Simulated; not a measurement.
# P2Sr2Ag2, r2SCAN: a self-consistent calculation at fixed positions

Program: an electronic-structure code (development build), plane waves with its own PAW datasets. The cell matches entry 7209350 of the Crystallography Open Database, at 0.972 times its volume per atom.

## Input

Lengths are in Å, energies in eV and positions fractional. Keys for the starting density, mixing and convergence are left out.

```yaml
crystal:
  lattice:
    - [4.367241, 0.0, 0.0]
    - [-2.18362, 3.782146, 0.0]
    - [0.0, 0.0, 8.152051]
  atoms:
    - { symbol: P, position: [0.3333, 0.6667, 0.25] }
    - { symbol: P, position: [0.6666, 0.3333, 0.75] }
    - { symbol: Sr, position: [0.0, 0.0, 0.0] }
    - { symbol: Sr, position: [0.0, 0.0, 0.5] }
    - { symbol: Ag, position: [0.3333, 0.6667, 0.75] }
    - { symbol: Ag, position: [0.6666, 0.3333, 0.25] }
kpoints:
  mp_grid: { grid: [5, 5, 3], shift: [0.0, 0.0, 0.5] }
magnetization:
  spin_polarized: false
scf:
  occupations: { method: fermi_dirac }
  lower_state_search: "off"
hamiltonian:
  pseudopotentials: { kind: paw }
  xc: r2scan
basis:
  ecutwfc: 500
```

## Result

- Free energy: -23841.7309 eV per cell, -3973.6218 eV per atom (its zero depends on the PAW datasets)
- Energy extrapolated to zero smearing: -23841.7283 eV per cell
- Valence electrons: 68
- k-points at the start of the run: 18
- Spin: not polarised

Electrons near each atom are the smooth valence density's integral over a sphere (radii in Å: P 1.39, Sr 1.40, Ag 1.40). The spheres may overlap, only waves up to 11 Å⁻¹ are summed, and the values aren't ionic charges.

| Atom | Electrons |
|---|---|
| P 1 | 4.60 |
| P 2 | 4.60 |
| Sr 3 | 8.05 |
| Sr 4 | 8.05 |
| Ag 5 | 18.26 |
| Ag 6 | 18.26 |

Long-wave Fourier components of the smooth valence density, as its integral over the cell times exp(-iG·r), in electrons:

| h k l | d, Å | Re | Im |
|---|---|---|---|
| 0 0 2 | 4.076 | -23.6 | 0.00 |
| 0 1 0 | 3.782 | -5.62 | 0.00 |
| 1 0 0 | 3.782 | -5.63 | -0.01 |
| 1 -1 0 | 3.782 | -5.63 | -0.01 |
| 0 1 1 | 3.431 | -19.7 | 0.00 |
| 0 1 -1 | 3.431 | 19.7 | 0.00 |
| 1 0 1 | 3.431 | 19.7 | 0.01 |
| 1 0 -1 | 3.431 | -19.7 | -0.01 |
| 1 -1 1 | 3.431 | -19.7 | -0.01 |
| 1 -1 -1 | 3.431 | 19.7 | 0.01 |
| 0 1 2 | 2.772 | 21.7 | 0.00 |
| 0 1 -2 | 2.772 | 21.7 | 0.00 |
| 1 0 2 | 2.772 | 21.7 | 0.00 |
| 1 0 -2 | 2.772 | 21.7 | 0.00 |

This state isn't known to be the ground state.
